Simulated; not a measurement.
# YNaS2, a composed functional: a self-consistent calculation at fixed positions

Program: an electronic-structure code (development build), plane waves with its own PAW datasets. The cell is strained, with displaced atoms. It was generated, and needn't be a real material.

## Input

Lengths are in Å, energies in eV and positions fractional. Keys for the starting density, mixing and convergence are left out.

```yaml
crystal:
  lattice:
    - [3.959045, 0.013049, -0.03897]
    - [-1.968222, 3.453447, 0.031927]
    - [-2.040919, 1.170823, 6.788511]
  atoms:
    - { symbol: "Y", position: [0.533456, 0.41463, 0.504625] }
    - { symbol: Na, position: [0.925938, 0.00594, 0.93566] }
    - { symbol: S, position: [0.253604, 0.765131, 0.765679] }
    - { symbol: S, position: [0.706824, 0.269922, 0.214629] }
kpoints:
  mp_grid: { grid: [5, 5, 3], shift: [0.5, 0.5, 0.5] }
magnetization:
  spin_polarized: false
scf:
  occupations: { method: methfessel_paxton, width: 0.0781 }
  lower_state_search: "off"
hamiltonian:
  pseudopotentials: { kind: paw }
  xc: { exchange: { rpbe: 0.79, pbe: 0.21 }, correlation: pbe }
basis:
  ecutwfc: 420
```

## Result

- Free energy: -7158.1097 eV per cell, -1789.5274 eV per atom (its zero depends on the PAW datasets)
- Energy extrapolated to zero smearing: -7158.1097 eV per cell
- Valence electrons: 32
- k-points at the start of the run: 38
- Spin: not polarised

Electrons near each atom are the smooth valence density's integral over a sphere (radii in Å: Y 1.40, Na 1.40, S 1.32). The spheres may overlap, only waves up to 11 Å⁻¹ are summed, and the values aren't ionic charges.

| Atom | Electrons |
|---|---|
| Y 1 | 8.75 |
| Na 2 | 8.46 |
| S 3 | 5.42 |
| S 4 | 5.26 |

Long-wave Fourier components of the smooth valence density, as its integral over the cell times exp(-iG·r), in electrons:

| h k l | d, Å | Re | Im |
|---|---|---|---|
| 0 0 1 | 6.764 | 0.22 | 3.54 |
| 0 1 0 | 3.406 | 1.82 | -3.27 |
| 1 0 0 | 3.390 | -0.49 | 4.23 |
| 1 -1 -1 | 3.390 | 2.53 | 4.64 |
| 0 0 2 | 3.382 | 4.48 | 3.94 |
| 0 1 1 | 3.282 | 5.28 | 5.62 |
| 1 0 -1 | 3.276 | 6.31 | -1.01 |
| 1 -1 0 | 3.226 | 4.31 | -1.98 |
| 1 -1 -2 | 2.867 | 14.9 | -4.51 |
| 0 1 -1 | 2.849 | 14.8 | -0.99 |
| 1 0 1 | 2.833 | 13.5 | 4.63 |
| 1 0 -2 | 2.644 | 0.94 | -1.39 |
| 0 1 2 | 2.642 | -0.59 | 2.25 |
| 1 -1 1 | 2.592 | -0.38 | 7.69 |

This state isn't known to be the ground state.
